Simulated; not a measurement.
# I2O4Sr2Bi2, a composed functional: a self-consistent calculation at fixed positions

Program: an electronic-structure code (development build), plane waves with its own PAW datasets. The cell is strained, with displaced atoms. It was generated, and needn't be a real material.

## Input

Lengths are in Å, energies in eV and positions fractional. Keys for the starting density, mixing and convergence are left out.

```yaml
crystal:
  lattice:
    - [5.6901, 0.010754, -0.029941]
    - [2.832658, -6.680932, 0.10596]
    - [0.029247, 0.102508, -5.613956]
  atoms:
    - { symbol: I, position: [0.723822, 0.448496, 0.814178] }
    - { symbol: I, position: [0.23796, 0.447618, 0.205868] }
    - { symbol: O, position: [0.204497, 0.988698, 0.005287] }
    - { symbol: O, position: [0.769031, 0.999145, 0.470169] }
    - { symbol: O, position: [0.73072, 0.991175, 0.012335] }
    - { symbol: O, position: [0.239116, 0.997535, 0.50477] }
    - { symbol: Sr, position: [0.429627, 0.134898, 0.739907] }
    - { symbol: Sr, position: [0.567366, 0.771823, 0.241236] }
    - { symbol: Bi, position: [0.084138, 0.822349, 0.791796] }
    - { symbol: Bi, position: [0.973101, 0.118405, 0.243517] }
kpoints:
  mp_grid: { grid: [4, 3, 3], shift: [0.5, 0.5, 0.5] }
magnetization:
  spin_polarized: false
scf:
  occupations: { method: fermi_dirac }
  lower_state_search: "off"
hamiltonian:
  pseudopotentials: { kind: paw }
  xc: { exchange: r2scan, correlation: pbesol }
basis:
  ecutwfc: 500
```

## Result

- Free energy: -49336.7681 eV per cell, -4933.6768 eV per atom (its zero depends on the PAW datasets)
- Energy extrapolated to zero smearing: -49336.7681 eV per cell
- Valence electrons: 108
- k-points at the start of the run: 18
- Spin: not polarised

Electrons near each atom are the smooth valence density's integral over a sphere (radii in Å: I 1.40, O 0.95, Sr 1.40, Bi 1.40). The spheres may overlap, only waves up to 11 Å⁻¹ are summed, and the values aren't ionic charges.

| Atom | Electrons |
|---|---|
| I 1 | 15.21 |
| I 2 | 15.20 |
| O 3 | 6.03 |
| O 4 | 5.70 |
| O 5 | 5.73 |
| O 6 | 5.81 |
| Sr 7 | 8.33 |
| Sr 8 | 8.09 |
| Bi 9 | 12.80 |
| Bi 10 | 13.37 |

Long-wave Fourier components of the smooth valence density, as its integral over the cell times exp(-iG·r), in electrons:

| h k l | d, Å | Re | Im |
|---|---|---|---|
| 0 1 0 | 6.683 | 15.9 | -4.24 |
| 0 0 1 | 5.611 | 13.1 | -2.53 |
| 1 0 0 | 5.242 | 8.81 | -3.80 |
| 1 1 0 | 5.229 | 11.8 | -2.27 |
| 0 1 -1 | 4.376 | -1.90 | 1.39 |
| 0 1 1 | 4.222 | -12.1 | -0.18 |
| 1 0 1 | 3.877 | -8.12 | -3.55 |
| 1 1 -1 | 3.834 | -0.78 | -7.13 |
| 1 1 1 | 3.816 | 7.43 | 7.01 |
| 1 0 -1 | 3.786 | 11.7 | 5.13 |
| 1 -1 0 | 3.514 | 7.26 | -1.90 |
| 1 2 0 | 3.502 | 4.52 | 1.62 |
| 0 2 0 | 3.341 | 26.6 | 9.15 |
| 1 -1 1 | 3.026 | 43.3 | -14.3 |

This state isn't known to be the ground state.
